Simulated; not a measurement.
# Na2Br2Tm2S4Rb2, LDA: a self-consistent calculation at fixed positions

Program: an electronic-structure code (development build), plane waves with its own PAW datasets. The cell is a stack of two films. It was generated, and needn't be a real material.

## Input

Lengths are in Å, energies in eV and positions fractional. Keys for the starting density, mixing and convergence are left out.

```yaml
crystal:
  lattice:
    - [4.033157, -0.000946, -0.000258]
    - [2.015758, 3.49196, 0.000421]
    - [-0.001388, 0.003418, 21.725946]
  atoms:
    - { symbol: Na, position: [0.257702, 0.158909, 0.055593] }
    - { symbol: Na, position: [0.648668, 0.482916, 0.202858] }
    - { symbol: Br, position: [0.886504, 0.832476, 0.131093] }
    - { symbol: Br, position: [0.322378, 0.09945, 0.282702] }
    - { symbol: Tm, position: [0.450552, 0.032082, 0.448567] }
    - { symbol: Tm, position: [0.048369, 0.705727, 0.781638] }
    - { symbol: S, position: [0.154829, 0.625083, 0.504823] }
    - { symbol: S, position: [0.730764, 0.318138, 0.834614] }
    - { symbol: S, position: [0.796841, 0.331091, 0.383722] }
    - { symbol: S, position: [0.414677, 0.064663, 0.70159] }
    - { symbol: Rb, position: [0.717719, 0.355764, 0.602349] }
    - { symbol: Rb, position: [0.438835, 0.02841, 0.917918] }
kpoints:
  mp_grid: { grid: [5, 5, 1], shift: [0.0, 0.0, 0.0] }
magnetization:
  spin_polarized: false
scf:
  occupations: { method: fermi_dirac }
  lower_state_search: "off"
hamiltonian:
  pseudopotentials: { kind: paw }
  xc: lda
basis:
  ecutwfc: 420
```

## Result

- Free energy: -43519.5219 eV per cell, -3626.6268 eV per atom (its zero depends on the PAW datasets)
- Energy extrapolated to zero smearing: -43519.1070 eV per cell
- Valence electrons: 120
- k-points at the start of the run: 13
- Spin: not polarised

Electrons near each atom are the smooth valence density's integral over a sphere (radii in Å: Na 1.40, Br 1.40, Tm 1.40, S 1.32, Rb 1.40). The spheres may overlap, only waves up to 11 Å⁻¹ are summed, and the values aren't ionic charges.

| Atom | Electrons |
|---|---|
| Na 1 | 8.29 |
| Na 2 | 8.38 |
| Br 3 | 6.13 |
| Br 4 | 6.00 |
| Tm 5 | 21.00 |
| Tm 6 | 20.96 |
| S 7 | 5.43 |
| S 8 | 5.56 |
| S 9 | 5.17 |
| S 10 | 5.23 |
| Rb 11 | 7.52 |
| Rb 12 | 7.57 |

Long-wave Fourier components of the smooth valence density, as its integral over the cell times exp(-iG·r), in electrons:

| h k l | d, Å | Re | Im |
|---|---|---|---|
| 0 0 1 | 21.726 | -11.4 | 8.33 |
| 0 0 2 | 10.863 | -4.53 | 13.7 |
| 0 0 3 | 7.242 | -27.8 | -27.8 |
| 0 0 4 | 5.431 | 12.5 | 4.54 |
| 0 0 5 | 4.345 | 14.0 | -13.4 |
| 0 0 6 | 3.621 | -17.6 | 22.7 |
| 1 0 0 | 3.493 | -9.31 | -7.47 |
| 0 1 0 | 3.492 | 13.1 | -2.32 |
| 1 1 0 | 3.492 | -19.3 | 4.68 |
| 1 0 -1 | 3.449 | 10.3 | -19.7 |
| 1 0 1 | 3.449 | 17.8 | 16.6 |
| 0 1 1 | 3.448 | -20.6 | -1.16 |
| 0 1 -1 | 3.448 | 8.85 | 9.59 |
| 1 1 1 | 3.448 | -16.4 | 7.38 |

This state isn't known to be the ground state.
